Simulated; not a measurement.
# Mg16S15, PBE: a self-consistent calculation at fixed positions

Program: an electronic-structure code (development build), plane waves with its own PAW datasets. The cell is a crystal's, with a point defect. It was generated, and needn't be a real material.

## Input

Lengths are in Å, energies in eV and positions fractional. Keys for the starting density, mixing and convergence are left out.

```yaml
crystal:
  lattice:
    - [-5.2242957, 5.2242957, 5.2242957]
    - [5.2242957, -5.2242957, 5.2242957]
    - [5.2242957, 5.2242957, -5.2242957]
  atoms:
    - { symbol: Mg, position: [0.0, 0.0, 0.0], spin: 0.1667 }
    - { symbol: Mg, position: [0.0, 0.25, 0.75], spin: 0.1667 }
    - { symbol: Mg, position: [0.0, 0.5, 0.5] }
    - { symbol: Mg, position: [0.0, 0.75, 0.25] }
    - { symbol: Mg, position: [0.25, 0.0, 0.75], spin: 0.1667 }
    - { symbol: Mg, position: [0.25, 0.25, 0.5] }
    - { symbol: Mg, position: [0.25, 0.5, 0.25], spin: 0.1667 }
    - { symbol: Mg, position: [0.25, 0.75, 0.0] }
    - { symbol: Mg, position: [0.5, 0.0, 0.5] }
    - { symbol: Mg, position: [0.5, 0.25, 0.25], spin: 0.1667 }
    - { symbol: Mg, position: [0.5, 0.5, 0.0], spin: 0.1667 }
    - { symbol: Mg, position: [0.5, 0.75, 0.75] }
    - { symbol: Mg, position: [0.75, 0.0, 0.25] }
    - { symbol: Mg, position: [0.75, 0.25, 0.0] }
    - { symbol: Mg, position: [0.75, 0.5, 0.75] }
    - { symbol: Mg, position: [0.75, 0.75, 0.5] }
    - { symbol: S, position: [0.5, 0.5, 0.5] }
    - { symbol: S, position: [0.5, 0.75, 0.25] }
    - { symbol: S, position: [0.5, 0.0, 0.0] }
    - { symbol: S, position: [0.5, 0.25, 0.75] }
    - { symbol: S, position: [0.75, 0.5, 0.25] }
    - { symbol: S, position: [0.75, 0.75, 0.0] }
    - { symbol: S, position: [0.75, 0.0, 0.75] }
    - { symbol: S, position: [0.75, 0.25, 0.5] }
    - { symbol: S, position: [0.0, 0.5, 0.0] }
    - { symbol: S, position: [0.0, 0.75, 0.75] }
    - { symbol: S, position: [0.0, 0.0, 0.5] }
    - { symbol: S, position: [0.0, 0.25, 0.25] }
    - { symbol: S, position: [0.25, 0.5, 0.75] }
    - { symbol: S, position: [0.25, 0.75, 0.5] }
    - { symbol: S, position: [0.25, 0.0, 0.25] }
kpoints:
  mp_grid: { grid: [3, 3, 3], shift: [0.5, 0.5, 0.5] }
magnetization:
  spin_polarized: true
scf:
  occupations: { method: fermi_dirac, width: 0.0581 }
hamiltonian:
  pseudopotentials: { kind: paw }
  xc: pbe
basis:
  ecutwfc: 420
total_charge: 1
```

## Result

- Free energy: -44361.4204 eV per cell, -1431.0136 eV per atom (its zero depends on the PAW datasets)
- Energy extrapolated to zero smearing: -44361.4202 eV per cell
- Valence electrons: 249
- k-points at the start of the run: 4
- Spin: collinear

Electrons near each atom are the smooth valence density's integral over a sphere (radii in Å: Mg 1.40, S 1.32). The spheres may overlap, only waves up to 11 Å⁻¹ are summed, and the values aren't ionic charges. The spin moments are the program's own, from other spheres that don't overlap.

| Atom | Electrons | Spin moment, μB |
|---|---|---|
| Mg 1 | 8.89 | 0.01 |
| Mg 2 | 8.89 | 0.01 |
| Mg 3 | 8.95 | 0.00 |
| Mg 4 | 8.95 | 0.00 |
| Mg 5 | 8.89 | 0.01 |
| Mg 6 | 8.95 | 0.00 |
| Mg 7 | 8.89 | 0.01 |
| Mg 8 | 8.95 | 0.00 |
| Mg 9 | 8.95 | 0.00 |
| Mg 10 | 8.89 | 0.01 |
| Mg 11 | 8.89 | 0.01 |
| Mg 12 | 8.95 | 0.00 |
| Mg 13 | 8.95 | 0.00 |
| Mg 14 | 8.95 | 0.00 |
| Mg 15 | 8.95 | 0.00 |
| Mg 16 | 8.95 | 0.00 |
| S 17 | 5.43 | 0.01 |
| S 18 | 5.43 | 0.01 |
| S 19 | 5.43 | 0.01 |
| S 20 | 5.43 | 0.01 |
| S 21 | 5.43 | 0.01 |
| S 22 | 5.43 | 0.01 |
| S 23 | 5.43 | 0.01 |
| S 24 | 5.43 | 0.01 |
| S 25 | 5.43 | 0.01 |
| S 26 | 5.43 | 0.01 |
| S 27 | 5.43 | 0.01 |
| S 28 | 5.43 | 0.01 |
| S 29 | 5.43 | 0.01 |
| S 30 | 5.43 | 0.01 |
| S 31 | 5.43 | 0.01 |

Long-wave Fourier components of the smooth valence density, as its integral over the cell times exp(-iG·r), in electrons:

| h k l | d, Å | Re | Im |
|---|---|---|---|
| 0 0 1 | 7.388 | -5.40 | 0.00 |
| 0 1 0 | 7.388 | 0.00 | 5.40 |
| 0 1 -1 | 7.388 | 0.00 | 5.40 |
| 1 0 0 | 7.388 | 0.00 | 5.40 |
| 1 0 -1 | 7.388 | 0.00 | 5.40 |
| 1 -1 0 | 7.388 | -5.40 | 0.00 |
| 1 1 -1 | 5.224 | 4.76 | 0.00 |
| 1 -1 1 | 5.224 | -4.76 | 0.00 |
| 1 -1 -1 | 5.224 | -4.76 | 0.00 |
| 0 1 1 | 4.266 | 0.00 | 4.19 |
| 0 1 -2 | 4.266 | 0.00 | 4.19 |
| 0 2 -1 | 4.266 | 4.19 | 0.00 |
| 1 0 1 | 4.266 | 0.00 | 4.19 |
| 1 0 -2 | 4.266 | 0.00 | 4.19 |

This state isn't known to be the ground state.
